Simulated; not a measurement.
# H2Nb2, r2SCANh: a self-consistent calculation at fixed positions

Program: an electronic-structure code (development build), plane waves with its own PAW datasets. The system is an isolated atom, molecule or cluster in a periodic box.

## Input

Lengths are in Å, energies in eV and positions fractional. Keys for the starting density, mixing and convergence are left out.

```yaml
crystal:
  lattice:
    - [11.882822, 0.0, 0.0]
    - [0.0, 11.511958, 0.0]
    - [0.0, 0.0, 11.962586]
  atoms:
    - { symbol: H, position: [0.567124922, 0.532850226, 0.49689982] }
    - { symbol: Nb, position: [0.473880722, 0.478966183, 0.611931238], spin: 1 }
    - { symbol: Nb, position: [0.609326331, 0.403259465, 0.388068762], spin: 1 }
    - { symbol: H, position: [0.390673669, 0.596740535, 0.528315599] }
kpoints:
  mp_grid: { grid: [1, 1, 1], shift: [0, 0, 0] }
magnetization:
  spin_polarized: true
scf:
  occupations: { method: fermi_dirac }
hamiltonian:
  pseudopotentials: { kind: paw }
  xc: r2scanh
basis:
  ecutwfc: 500
```

## Result

- Free energy: -9148.0570 eV per cell, -2287.0143 eV per atom (its zero depends on the PAW datasets)
- Energy extrapolated to zero smearing: -9148.0565 eV per cell
- Valence electrons: 28
- k-points at the start of the run: 1
- Spin: collinear
- Total spin moment of the cell: about 8.0 μB

Electrons near each atom are the smooth valence density's integral over a sphere (radii in Å: H 0.66, Nb 1.40). The spheres may overlap, only waves up to 11 Å⁻¹ are summed, and the values aren't ionic charges. The spin moments are the program's own, from other spheres that don't overlap.

| Atom | Electrons | Spin moment, μB |
|---|---|---|
| H 1 | 0.68 | -0.01 |
| Nb 2 | 11.14 | 1.10 |
| Nb 3 | 11.09 | 1.56 |
| H 4 | 0.61 | -0.06 |

Long-wave Fourier components of the smooth valence density, as its integral over the cell times exp(-iG·r), in electrons:

| h k l | d, Å | Re | Im |
|---|---|---|---|
| 0 0 1 | 11.963 | -21.1 | 0.10 |
| 1 0 0 | 11.883 | -23.4 | 5.47 |
| 0 1 0 | 11.512 | -24.1 | -7.66 |
| 1 0 1 | 8.431 | 23.6 | -5.59 |
| 1 0 -1 | 8.431 | 11.6 | -2.32 |
| 0 1 1 | 8.295 | 14.7 | 4.12 |
| 0 1 -1 | 8.295 | 21.5 | 6.77 |
| 1 1 0 | 8.268 | 24.6 | 1.90 |
| 1 -1 0 | 8.268 | 16.1 | -9.97 |
| 1 1 1 | 6.802 | -21.1 | -1.46 |
| 1 1 -1 | 6.802 | -16.0 | -1.13 |
| 1 -1 1 | 6.802 | -19.3 | 12.2 |
| 1 -1 -1 | 6.802 | -4.89 | 2.04 |
| 0 0 2 | 5.981 | 5.96 | -0.26 |

This state isn't known to be the ground state.
